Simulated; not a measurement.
# B6Co3Lu2, PBE: a self-consistent calculation at fixed positions

Program: an electronic-structure code (development build), plane waves with its own PAW datasets. The cell is a known structure type with other elements put in, at an estimated volume. It was generated, and needn't be a real material.

## Input

Lengths are in Å, energies in eV and positions fractional. Keys for the starting density, mixing and convergence are left out.

```yaml
crystal:
  lattice:
    - [3.859206, 4.362471, 0.0]
    - [3.859206, -4.362471, 0.0]
    - [0.0, 0.0, -3.478849]
  atoms:
    - { symbol: B, position: [0.391, 0.077, 0.5] }
    - { symbol: B, position: [0.609, 0.923, 0.5] }
    - { symbol: B, position: [0.077, 0.391, 0.5] }
    - { symbol: B, position: [0.923, 0.609, 0.5] }
    - { symbol: Co, position: [0.0, 0.0, 0.5] }
    - { symbol: B, position: [0.376, 0.376, 0.5] }
    - { symbol: B, position: [0.624, 0.624, 0.5] }
    - { symbol: Co, position: [0.223, 0.223, 0.0] }
    - { symbol: Co, position: [0.777, 0.777, 0.0] }
    - { symbol: Lu, position: [0.2768, 0.7232, 0.0] }
    - { symbol: Lu, position: [0.7232, 0.2768, 0.0] }
kpoints:
  mp_grid: { grid: [3, 3, 5], shift: [0.0, 0.0, 0.0] }
magnetization:
  spin_polarized: false
scf:
  occupations: { method: fermi_dirac }
  lower_state_search: "off"
hamiltonian:
  pseudopotentials: { kind: paw }
  xc: pbe
basis:
  ecutwfc: 420
```

## Result

- Free energy: -45784.4619 eV per cell, -4162.2238 eV per atom (its zero depends on the PAW datasets)
- Energy extrapolated to zero smearing: -45784.3375 eV per cell
- Valence electrons: 119
- k-points at the start of the run: 12
- Spin: not polarised

Electrons near each atom are the smooth valence density's integral over a sphere (radii in Å: B 1.15, Co 1.39, Lu 1.40). The spheres may overlap, only waves up to 11 Å⁻¹ are summed, and the values aren't ionic charges.

| Atom | Electrons |
|---|---|
| B 1 | 3.21 |
| B 2 | 3.21 |
| B 3 | 3.21 |
| B 4 | 3.21 |
| Co 5 | 16.97 |
| B 6 | 3.23 |
| B 7 | 3.23 |
| Co 8 | 17.27 |
| Co 9 | 17.27 |
| Lu 10 | 22.93 |
| Lu 11 | 22.93 |

Long-wave Fourier components of the smooth valence density, as its integral over the cell times exp(-iG·r), in electrons:

| h k l | d, Å | Re | Im |
|---|---|---|---|
| 0 1 0 | 5.781 | 10.5 | 0.00 |
| 1 0 0 | 5.781 | 10.5 | 0.00 |
| 1 -1 0 | 4.362 | 6.14 | 0.00 |
| 1 1 0 | 3.859 | 19.1 | 0.00 |
| 0 0 1 | 3.479 | 40.6 | 0.00 |
| 0 1 1 | 2.981 | -12.4 | 0.00 |
| 0 1 -1 | 2.981 | -12.4 | 0.00 |
| 1 0 1 | 2.981 | -12.4 | 0.00 |
| 1 0 -1 | 2.981 | -12.4 | 0.00 |
| 0 2 0 | 2.890 | -40.5 | 0.00 |
| 2 0 0 | 2.890 | -40.5 | 0.00 |
| 1 -2 0 | 2.721 | 29.4 | 0.00 |
| 2 -1 0 | 2.721 | 29.4 | 0.00 |
| 1 -1 1 | 2.720 | -19.0 | 0.00 |

This state isn't known to be the ground state.
